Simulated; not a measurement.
# ReF6Rb2, a composed functional: a self-consistent calculation at fixed positions

Program: an electronic-structure code (development build), plane waves with its own PAW datasets. The cell is strained, with displaced atoms. It was generated, and needn't be a real material.

## Input

Lengths are in Å, energies in eV and positions fractional. Keys for the starting density, mixing and convergence are left out.

```yaml
crystal:
  lattice:
    - [3.138682, 5.110081, -0.027905]
    - [-3.013148, 5.037604, 0.036027]
    - [-0.050331, 0.003692, 4.726057]
  atoms:
    - { symbol: Re, position: [0.977148, 0.010789, 0.012055] }
    - { symbol: F, position: [0.319326, 0.860645, 0.210972] }
    - { symbol: F, position: [0.84284, 0.3155, 0.209148] }
    - { symbol: F, position: [0.859185, 0.819624, 0.198276] }
    - { symbol: F, position: [0.161906, 0.145531, 0.801178] }
    - { symbol: F, position: [0.138067, 0.695292, 0.760196] }
    - { symbol: F, position: [0.688944, 0.148339, 0.76938] }
    - { symbol: Rb, position: [0.334002, 0.324611, 0.268308] }
    - { symbol: Rb, position: [0.663932, 0.66293, 0.719993] }
kpoints:
  mp_grid: { grid: [2, 2, 3], shift: [0, 0, 0] }
magnetization:
  spin_polarized: false
scf:
  occupations: { method: fermi_dirac }
hamiltonian:
  pseudopotentials: { kind: paw }
  xc:
    exchange: pbe
    correlation: pbe
    exx: { coeff: 0.205, omega: 0.245 }
basis:
  ecutwfc: 420
```

## Result

The hybrid ran on the mesh above. Its free energy and density were then corrected to a 4×4×4 mesh, by adding the change that a PBE run showed between the two meshes.

- Free energy: -22260.3240 eV per cell, -2473.3693 eV per atom (its zero depends on the PAW datasets)
- Valence electrons: 75
- k-points at the start of the run: 8
- Spin: not polarised

Electrons near each atom are the smooth valence density's integral over a sphere (radii in Å: Re 1.40, F 0.96, Rb 1.40). The spheres may overlap, only waves up to 11 Å⁻¹ are summed, and the values aren't ionic charges.

| Atom | Electrons |
|---|---|
| Re 1 | 14.61 |
| F 2 | 6.75 |
| F 3 | 6.81 |
| F 4 | 6.83 |
| F 5 | 6.78 |
| F 6 | 6.74 |
| F 7 | 6.80 |
| Rb 8 | 7.46 |
| Rb 9 | 7.46 |

Long-wave Fourier components of the smooth valence density, as its integral over the cell times exp(-iG·r), in electrons:

| h k l | d, Å | Re | Im |
|---|---|---|---|
| 1 0 0 | 5.316 | 15.0 | 1.59 |
| 0 1 0 | 5.203 | 15.3 | -0.29 |
| 1 1 0 | 5.073 | 12.9 | 0.16 |
| 0 0 1 | 4.725 | 17.7 | -0.47 |
| 1 0 -1 | 3.562 | 13.2 | 1.59 |
| 0 1 1 | 3.531 | 11.6 | -1.07 |
| 1 0 1 | 3.502 | 11.3 | 0.83 |
| 0 1 -1 | 3.466 | 13.1 | -1.30 |
| 1 1 1 | 3.461 | 8.78 | -0.03 |
| 1 1 -1 | 3.454 | 11.9 | -1.20 |
| 1 -1 0 | 3.075 | 6.07 | -1.54 |
| 2 1 0 | 2.994 | 5.46 | 4.27 |
| 1 2 0 | 2.933 | 5.44 | -1.70 |
| 2 0 0 | 2.658 | -9.76 | 2.42 |

This state isn't known to be the ground state.
